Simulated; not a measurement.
# Si4Ru2Pr2, PBE: a self-consistent calculation at fixed positions

Program: an electronic-structure code (development build), plane waves with its own PAW datasets. The cell matches entry 1533079 of the Crystallography Open Database, at 1.002 times its volume per atom.

## Input

Lengths are in Å, energies in eV and positions fractional. Keys for the starting density, mixing and convergence are left out.

```yaml
crystal:
  lattice:
    - [4.474566, 0.0, 0.0]
    - [0.0, 4.059235, 0.0]
    - [-1.760773, 0.0, 8.089188]
  atoms:
    - { symbol: Si, position: [0.0336, 0.25, 0.0899] }
    - { symbol: Si, position: [0.9664, 0.75, 0.9101] }
    - { symbol: Ru, position: [0.1179, 0.25, 0.3877] }
    - { symbol: Ru, position: [0.8821, 0.75, 0.6123] }
    - { symbol: Pr, position: [0.4122, 0.25, 0.7988] }
    - { symbol: Pr, position: [0.5878, 0.75, 0.2012] }
    - { symbol: Si, position: [0.6697, 0.25, 0.4926] }
    - { symbol: Si, position: [0.3303, 0.75, 0.5074] }
kpoints:
  mp_grid: { grid: [4, 5, 3], shift: [0.5, 0.0, 0.5] }
magnetization:
  spin_polarized: false
scf:
  occupations: { method: fermi_dirac }
  lower_state_search: "off"
hamiltonian:
  pseudopotentials: { kind: paw }
  xc: pbe
basis:
  ecutwfc: 420
```

## Result

- Free energy: -28175.4388 eV per cell, -3521.9299 eV per atom (its zero depends on the PAW datasets)
- Energy extrapolated to zero smearing: -28175.0331 eV per cell
- Valence electrons: 74
- k-points at the start of the run: 18
- Spin: not polarised

Electrons near each atom are the smooth valence density's integral over a sphere (radii in Å: Si 1.40, Ru 1.40, Pr 1.40). The spheres may overlap, only waves up to 11 Å⁻¹ are summed, and the values aren't ionic charges.

| Atom | Electrons |
|---|---|
| Si 1 | 3.47 |
| Si 2 | 3.47 |
| Ru 3 | 15.53 |
| Ru 4 | 15.53 |
| Pr 5 | 10.43 |
| Pr 6 | 10.43 |
| Si 7 | 4.04 |
| Si 8 | 4.04 |

Long-wave Fourier components of the smooth valence density, as its integral over the cell times exp(-iG·r), in electrons:

| h k l | d, Å | Re | Im |
|---|---|---|---|
| 0 0 1 | 8.089 | -16.8 | 0.00 |
| 1 0 0 | 4.372 | 6.31 | 0.00 |
| 1 0 -1 | 4.242 | -9.57 | 0.00 |
| 0 0 2 | 4.045 | -3.43 | 0.00 |
| 0 1 1 | 3.628 | -3.14 | 0.00 |
| 0 1 -1 | 3.628 | 3.14 | 0.00 |
| 1 0 1 | 3.544 | -14.8 | 0.00 |
| 1 0 -2 | 3.345 | -6.03 | 0.00 |
| 1 1 0 | 2.975 | -17.3 | 0.00 |
| 1 -1 0 | 2.975 | 17.3 | 0.00 |
| 1 1 -1 | 2.933 | 24.7 | 0.00 |
| 1 -1 -1 | 2.933 | -24.7 | 0.00 |
| 0 1 2 | 2.865 | 22.7 | 0.00 |
| 0 1 -2 | 2.865 | -22.7 | 0.00 |

This state isn't known to be the ground state.
